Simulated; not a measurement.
# O2Si4, PBE: a self-consistent calculation at fixed positions

Program: an electronic-structure code (development build), plane waves with its own PAW datasets. The cell is a known structure type with other elements put in, then strained and with its atoms displaced. It was generated, and needn't be a real material.

## Input

Lengths are in Å, energies in eV and positions fractional. Keys for the starting density, mixing and convergence are left out.

```yaml
crystal:
  lattice:
    - [3.321562, -0.112339, 0.172094]
    - [1.88168, -6.964752, 0.351355]
    - [-0.166212, 0.130313, -3.371978]
  atoms:
    - { symbol: O, position: [0.064011, 0.776795, 0.766808] }
    - { symbol: O, position: [0.875694, 0.218045, 0.30038] }
    - { symbol: Si, position: [0.780901, 0.466086, 0.71407] }
    - { symbol: Si, position: [0.282749, 0.490425, 0.249876] }
    - { symbol: Si, position: [0.424421, 0.056555, 0.656402] }
    - { symbol: Si, position: [0.577455, 0.863475, 0.225266] }
kpoints:
  mp_grid: { grid: [6, 3, 5], shift: [0.5, 0.0, 0.5] }
magnetization:
  spin_polarized: false
scf:
  occupations: { method: fermi_dirac }
  lower_state_search: "off"
hamiltonian:
  pseudopotentials: { kind: paw }
  xc: pbe
basis:
  ecutwfc: 420
```

## Result

- Free energy: -3669.9883 eV per cell, -611.6647 eV per atom (its zero depends on the PAW datasets)
- Energy extrapolated to zero smearing: -3669.9536 eV per cell
- Valence electrons: 28
- k-points at the start of the run: 45
- Spin: not polarised

Electrons near each atom are the smooth valence density's integral over a sphere (radii in Å: O 0.95, Si 1.40). The spheres may overlap, only waves up to 11 Å⁻¹ are summed, and the values aren't ionic charges.

| Atom | Electrons |
|---|---|
| O 1 | 5.47 |
| O 2 | 5.50 |
| Si 3 | 3.65 |
| Si 4 | 3.57 |
| Si 5 | 3.55 |
| Si 6 | 3.59 |

Long-wave Fourier components of the smooth valence density, as its integral over the cell times exp(-iG·r), in electrons:

| h k l | d, Å | Re | Im |
|---|---|---|---|
| 0 1 0 | 6.883 | 0.85 | 0.46 |
| 0 2 0 | 3.442 | -4.85 | 0.99 |
| 0 0 1 | 3.352 | -1.86 | -0.11 |
| 1 1 0 | 3.258 | 4.00 | 0.63 |
| 1 0 0 | 3.170 | 5.10 | 1.42 |
| 0 1 -1 | 3.103 | 6.94 | 2.10 |
| 0 1 1 | 2.932 | -7.62 | 1.99 |
| 1 2 0 | 2.761 | -6.01 | -1.66 |
| 1 -1 0 | 2.608 | -3.93 | -0.30 |
| 0 2 -1 | 2.493 | 2.48 | 0.64 |
| 1 1 -1 | 2.481 | 3.97 | 2.05 |
| 1 0 -1 | 2.397 | -3.76 | -2.07 |
| 0 2 1 | 2.319 | -1.90 | 0.49 |
| 0 3 0 | 2.295 | -4.45 | -0.46 |

This state isn't known to be the ground state.
